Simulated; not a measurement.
# TmRu2Ge2, r2SCAN +U: a self-consistent calculation at fixed positions

Program: an electronic-structure code (development build), plane waves with its own PAW datasets. The cell is strained, with displaced atoms. It was generated, and needn't be a real material.

## Input

Lengths are in Å, energies in eV and positions fractional. Keys for the starting density, mixing and convergence are left out.

```yaml
crystal:
  lattice:
    - [0.130121, 4.339976, 0.034918]
    - [4.189219, 0.130121, 0.021904]
    - [2.134136, 2.194342, -4.732291]
  atoms:
    - { symbol: Tm, position: [0.020093, 0.017568, 0.975972], spin: 2.0 }
    - { symbol: Ru, position: [0.714059, 0.244387, 0.509642], spin: 2.0 }
    - { symbol: Ru, position: [0.227003, 0.706407, 0.525006], spin: 2.0 }
    - { symbol: Ge, position: [0.33454, 0.383183, 0.239176] }
    - { symbol: Ge, position: [0.625297, 0.677623, 0.708786] }
kpoints:
  mp_grid: { grid: [5, 5, 4], shift: [0.5, 0.5, 0.0] }
magnetization:
  spin_polarized: true
scf:
  occupations: { method: fermi_dirac, width: 0.0282 }
hamiltonian:
  pseudopotentials: { kind: paw }
  xc: r2scan
  hubbard:
    projectors: all-electron-ortho-atomic
    sites:
      - { species: Ru, l: d, u_eff: 3.16 }
      - { species: Tm, l: f, u_eff: 4.03 }
basis:
  ecutwfc: 500
```

## Result

- Free energy: -33306.3363 eV per cell, -6661.2673 eV per atom (its zero depends on the PAW datasets)
- Energy extrapolated to zero smearing: -33306.3337 eV per cell
- Valence electrons: 83
- k-points at the start of the run: 51
- Spin: collinear
- Total spin moment of the cell: about 2.0 μB

Electrons near each atom are the smooth valence density's integral over a sphere (radii in Å: Tm 1.40, Ru 1.40, Ge 1.40). The spheres may overlap, only waves up to 11 Å⁻¹ are summed, and the values aren't ionic charges. The spin moments are the program's own, from other spheres that don't overlap.

| Atom | Electrons | Spin moment, μB |
|---|---|---|
| Tm 1 | 20.62 | 1.98 |
| Ru 2 | 15.60 | 0.00 |
| Ru 3 | 15.51 | 0.01 |
| Ge 4 | 13.34 | 0.00 |
| Ge 5 | 13.89 | 0.00 |

Long-wave Fourier components of the smooth valence density, as its integral over the cell times exp(-iG·r), in electrons:

| h k l | d, Å | Re | Im |
|---|---|---|---|
| 0 0 1 | 4.760 | -9.30 | 5.38 |
| 1 0 0 | 3.968 | 3.32 | -4.16 |
| 1 0 1 | 3.920 | 4.44 | -4.00 |
| 0 1 0 | 3.844 | 1.81 | 0.10 |
| 0 1 1 | 3.816 | 3.12 | 1.24 |
| 1 1 1 | 3.106 | 15.5 | -4.12 |
| 1 -1 0 | 2.922 | 14.6 | 5.17 |
| 1 1 0 | 2.624 | 25.1 | 2.63 |
| 1 0 -1 | 2.580 | 28.3 | -4.45 |
| 1 1 2 | 2.579 | 31.9 | 3.31 |
| 1 0 2 | 2.541 | 23.3 | 8.24 |
| 0 1 -1 | 2.540 | 30.0 | -8.04 |
| 0 1 2 | 2.516 | 26.0 | 4.40 |
| 1 -1 -1 | 2.495 | 27.9 | -0.33 |

This state isn't known to be the ground state. An open f shell has many self-consistent states, and a run often ends in a higher one.
